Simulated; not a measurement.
# Au2RbPd2, HSE06: a self-consistent calculation at fixed positions

Program: an electronic-structure code (development build), plane waves with its own PAW datasets. The cell is a known structure type with other elements put in, at an estimated volume. It was generated, and needn't be a real material.

## Input

Lengths are in Å, energies in eV and positions fractional. Keys for the starting density, mixing and convergence are left out.

```yaml
crystal:
  lattice:
    - [0.0, 4.59204113, 0.0]
    - [4.59204113, 0.0, 0.0]
    - [2.29602106, 2.29602106, -5.26113715]
  atoms:
    - { symbol: Au, position: [0.375, 0.375, 0.25] }
    - { symbol: Au, position: [0.625, 0.625, 0.75] }
    - { symbol: Rb, position: [0.0, 0.0, 0.0] }
    - { symbol: Pd, position: [0.75, 0.25, 0.5] }
    - { symbol: Pd, position: [0.25, 0.75, 0.5] }
kpoints:
  mp_grid: { grid: [3, 3, 2], shift: [0, 0, 0] }
magnetization:
  spin_polarized: false
scf:
  occupations: { method: methfessel_paxton, width: 0.0231 }
hamiltonian:
  pseudopotentials: { kind: paw }
  xc: hse06
basis:
  ecutwfc: 420
```

## Result

The hybrid ran on the mesh above. Its free energy and density were then corrected to a 4×4×4 mesh, by adding the change that a PBE run showed between the two meshes.

- Free energy: -43524.4893 eV per cell, -8704.8979 eV per atom (its zero depends on the PAW datasets)
- Valence electrons: 83
- k-points at the start of the run: 8
- Spin: not polarised

Electrons near each atom are the smooth valence density's integral over a sphere (radii in Å: Au 1.40, Rb 1.40, Pd 1.40). The spheres may overlap, only waves up to 11 Å⁻¹ are summed, and the values aren't ionic charges.

| Atom | Electrons |
|---|---|
| Au 1 | 17.96 |
| Au 2 | 17.96 |
| Rb 3 | 7.50 |
| Pd 4 | 17.31 |
| Pd 5 | 17.31 |

Long-wave Fourier components of the smooth valence density, as its integral over the cell times exp(-iG·r), in electrons:

| h k l | d, Å | Re | Im |
|---|---|---|---|
| 0 0 1 | 5.261 | -24.4 | 0.00 |
| 0 1 0 | 4.209 | -15.0 | 0.00 |
| 1 0 0 | 4.209 | -15.0 | 0.00 |
| 0 1 1 | 4.209 | -15.0 | 0.00 |
| 1 0 1 | 4.209 | -15.0 | 0.00 |
| 1 1 1 | 3.247 | 4.82 | 0.00 |
| 1 -1 0 | 3.247 | 4.82 | 0.00 |
| 0 1 2 | 2.787 | 19.2 | 0.00 |
| 0 1 -1 | 2.787 | 19.3 | 0.00 |
| 1 0 2 | 2.787 | 19.2 | 0.00 |
| 1 0 -1 | 2.787 | 19.3 | 0.00 |
| 1 1 0 | 2.763 | 25.6 | 0.00 |
| 1 1 2 | 2.763 | 25.6 | 0.00 |
| 1 -1 1 | 2.763 | 25.6 | 0.00 |

This state isn't known to be the ground state.
